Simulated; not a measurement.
# Sn2Ni4Cu2, r2SCAN: a self-consistent calculation at fixed positions

Program: an electronic-structure code (development build), plane waves with its own PAW datasets. The cell is strained, with displaced atoms. It was generated, and needn't be a real material.

## Input

Lengths are in Å, energies in eV and positions fractional. Keys for the starting density, mixing and convergence are left out.

```yaml
crystal:
  lattice:
    - [-2.936744, -0.006909, 2.914551]
    - [2.982407, -0.008435, 2.960214]
    - [-0.001526, 5.885766, -0.015344]
  atoms:
    - { symbol: Sn, position: [0.98138, 0.979133, 0.521122] }
    - { symbol: Sn, position: [0.517398, 0.489544, 0.017905] }
    - { symbol: Ni, position: [0.03064, 0.499947, 0.239052] }
    - { symbol: Ni, position: [0.490555, 0.957405, 0.750282] }
    - { symbol: Ni, position: [0.975565, 0.521846, 0.747225] }
    - { symbol: Ni, position: [0.49531, 0.970752, 0.243609] }
    - { symbol: Cu, position: [0.007645, 0.009241, 0.000144] }
    - { symbol: Cu, position: [0.500158, 0.483107, 0.505942] }
kpoints:
  mp_grid: { grid: [4, 4, 3], shift: [0.5, 0.5, 0.0] }
magnetization:
  spin_polarized: false
scf:
  occupations: { method: fermi_dirac }
  lower_state_search: "off"
hamiltonian:
  pseudopotentials: { kind: paw }
  xc: r2scan
basis:
  ecutwfc: 500
```

## Result

- Free energy: -48721.2126 eV per cell, -6090.1516 eV per atom (its zero depends on the PAW datasets)
- Energy extrapolated to zero smearing: -48721.1517 eV per cell
- Valence electrons: 138
- k-points at the start of the run: 24
- Spin: not polarised

Electrons near each atom are the smooth valence density's integral over a sphere (radii in Å: Sn 1.40, Ni 1.38, Cu 1.40). The spheres may overlap, only waves up to 11 Å⁻¹ are summed, and the values aren't ionic charges.

| Atom | Electrons |
|---|---|
| Sn 1 | 12.68 |
| Sn 2 | 12.73 |
| Ni 3 | 17.98 |
| Ni 4 | 18.02 |
| Ni 5 | 18.05 |
| Ni 6 | 17.97 |
| Cu 7 | 18.91 |
| Cu 8 | 18.86 |

Long-wave Fourier components of the smooth valence density, as the integral over the cell of the density times exp(-iG·r), in electrons:

| h k l | d, Å | Re | Im |
|---|---|---|---|
| 0 0 1 | 5.886 | 1.60 | 0.93 |
| 0 1 0 | 4.202 | -0.67 | 7.06 |
| 1 0 0 | 4.137 | -0.46 | -0.42 |
| 0 1 -1 | 3.426 | 16.0 | -2.41 |
| 0 1 1 | 3.413 | 9.32 | 0.51 |
| 1 0 -1 | 3.390 | 17.7 | -2.80 |
| 1 0 1 | 3.379 | 8.50 | 0.66 |
| 1 -1 0 | 2.959 | -8.12 | 0.68 |
| 0 0 2 | 2.943 | -9.57 | -8.44 |
| 1 1 0 | 2.937 | -8.35 | -3.25 |
| 1 -1 1 | 2.644 | 4.22 | 1.82 |
| 1 -1 -1 | 2.643 | -6.59 | -0.27 |
| 1 1 -1 | 2.634 | -4.66 | -5.64 |
| 1 1 1 | 2.623 | 2.80 | -4.18 |

This state isn't known to be the ground state. Spin polarisation was switched off, and a magnetic state may lie much lower.
